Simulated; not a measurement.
# Bi4Fe4O12, PBE +U: a self-consistent calculation at fixed positions

Program: an electronic-structure code (development build), plane waves with its own PAW datasets. The cell matches entry 2102918 of the Crystallography Open Database, at 0.978 times its volume per atom.

## Input

Lengths are in Å, energies in eV and positions fractional. Keys for the starting density, mixing and convergence are left out.

```yaml
crystal:
  lattice:
    - [0.0, 3.21939509, 9.2512973]
    - [5.57614561, 0.0, 0.0]
    - [0.0, -3.21939509, 4.62564865]
  atoms:
    - { symbol: Bi, position: [0.0, 0.0, 0.0] }
    - { symbol: Bi, position: [0.5, 0.5, 0.0] }
    - { symbol: Bi, position: [0.0, 0.5, 0.5] }
    - { symbol: Bi, position: [0.5, 0.0, 0.5] }
    - { symbol: Fe, position: [0.22288, 0.0, 0.22288] }
    - { symbol: Fe, position: [0.72288, 0.5, 0.22288] }
    - { symbol: Fe, position: [0.22288, 0.5, 0.72288] }
    - { symbol: Fe, position: [0.72288, 0.0, 0.72288] }
    - { symbol: O, position: [0.46394, 0.9417, 0.93844] }
    - { symbol: O, position: [0.96394, 0.4417, 0.93844] }
    - { symbol: O, position: [0.17204, 0.7664, 0.52224] }
    - { symbol: O, position: [0.67204, 0.2664, 0.52224] }
    - { symbol: O, position: [0.23034, 0.2919, 0.40564] }
    - { symbol: O, position: [0.73034, 0.7919, 0.40564] }
    - { symbol: O, position: [0.23034, 0.2081, 0.90564] }
    - { symbol: O, position: [0.73034, 0.7081, 0.90564] }
    - { symbol: O, position: [0.46394, 0.5583, 0.43844] }
    - { symbol: O, position: [0.96394, 0.0583, 0.43844] }
    - { symbol: O, position: [0.17204, 0.7336, 0.02224] }
    - { symbol: O, position: [0.67204, 0.2336, 0.02224] }
kpoints:
  mp_grid: { grid: [3, 3, 4], shift: [0.0, 0.5, 0.5] }
magnetization:
  spin_polarized: true
scf:
  occupations: { method: fermi_dirac }
hamiltonian:
  pseudopotentials: { kind: paw }
  xc: pbe
  hubbard:
    projectors: all-electron-ortho-atomic
    sites: [{ species: Fe, l: d, u_eff: 3.99 }]
basis:
  ecutwfc: 420
```

## Result

- Free energy: -74305.1433 eV per cell, -3715.2572 eV per atom (its zero depends on the PAW datasets)
- Energy extrapolated to zero smearing: -74305.1433 eV per cell
- Valence electrons: 196
- k-points at the start of the run: 18 (the crystal's symmetry wasn't imposed)
- Spin: collinear
- Total spin moment of the cell: about 0.0 μB

Electrons near each atom are the smooth valence density's integral over a sphere (radii in Å: Bi 1.40, Fe 1.40, O 0.95). The spheres may overlap, only waves up to 11 Å⁻¹ are summed, and the values aren't ionic charges. The spin moments are the program's own, from other spheres that don't overlap.

| Atom | Electrons | Spin moment, μB |
|---|---|---|
| Bi 1 | 12.62 | 0.00 |
| Bi 2 | 12.62 | 0.00 |
| Bi 3 | 12.62 | 0.00 |
| Bi 4 | 12.62 | 0.00 |
| Fe 5 | 15.86 | 3.78 |
| Fe 6 | 15.86 | 3.78 |
| Fe 7 | 15.86 | -3.78 |
| Fe 8 | 15.86 | -3.78 |
| O 9 | 5.69 | 0.05 |
| O 10 | 5.69 | 0.05 |
| O 11 | 5.69 | 0.05 |
| O 12 | 5.69 | 0.05 |
| O 13 | 5.69 | 0.05 |
| O 14 | 5.69 | 0.05 |
| O 15 | 5.69 | -0.05 |
| O 16 | 5.69 | -0.05 |
| O 17 | 5.69 | -0.05 |
| O 18 | 5.69 | -0.05 |
| O 19 | 5.69 | -0.05 |
| O 20 | 5.69 | -0.05 |

Long-wave Fourier components of the smooth valence density, as its integral over the cell times exp(-iG·r), in electrons:

| h k l | d, Å | Re | Im |
|---|---|---|---|
| 2 0 0 | 3.964 | -21.1 | -30.0 |
| 1 1 1 | 3.964 | -21.1 | -30.0 |
| 1 -1 1 | 3.964 | -21.1 | -30.0 |
| 2 0 2 | 2.817 | 53.0 | 15.4 |
| 3 1 1 | 2.817 | 53.0 | 15.4 |
| 3 -1 1 | 2.817 | 53.0 | 15.4 |
| 1 1 -1 | 2.788 | 52.9 | 0.00 |
| 1 -1 -1 | 2.788 | 52.9 | 0.00 |
| 0 2 0 | 2.788 | 52.9 | 0.00 |
| 1 1 2 | 2.388 | 15.5 | -13.7 |
| 1 -1 2 | 2.388 | -15.5 | 13.7 |
| 3 1 0 | 2.388 | 15.5 | -13.7 |
| 3 -1 0 | 2.388 | -15.5 | 13.7 |
| 2 2 1 | 2.388 | -15.5 | 13.7 |

This state isn't known to be the ground state.
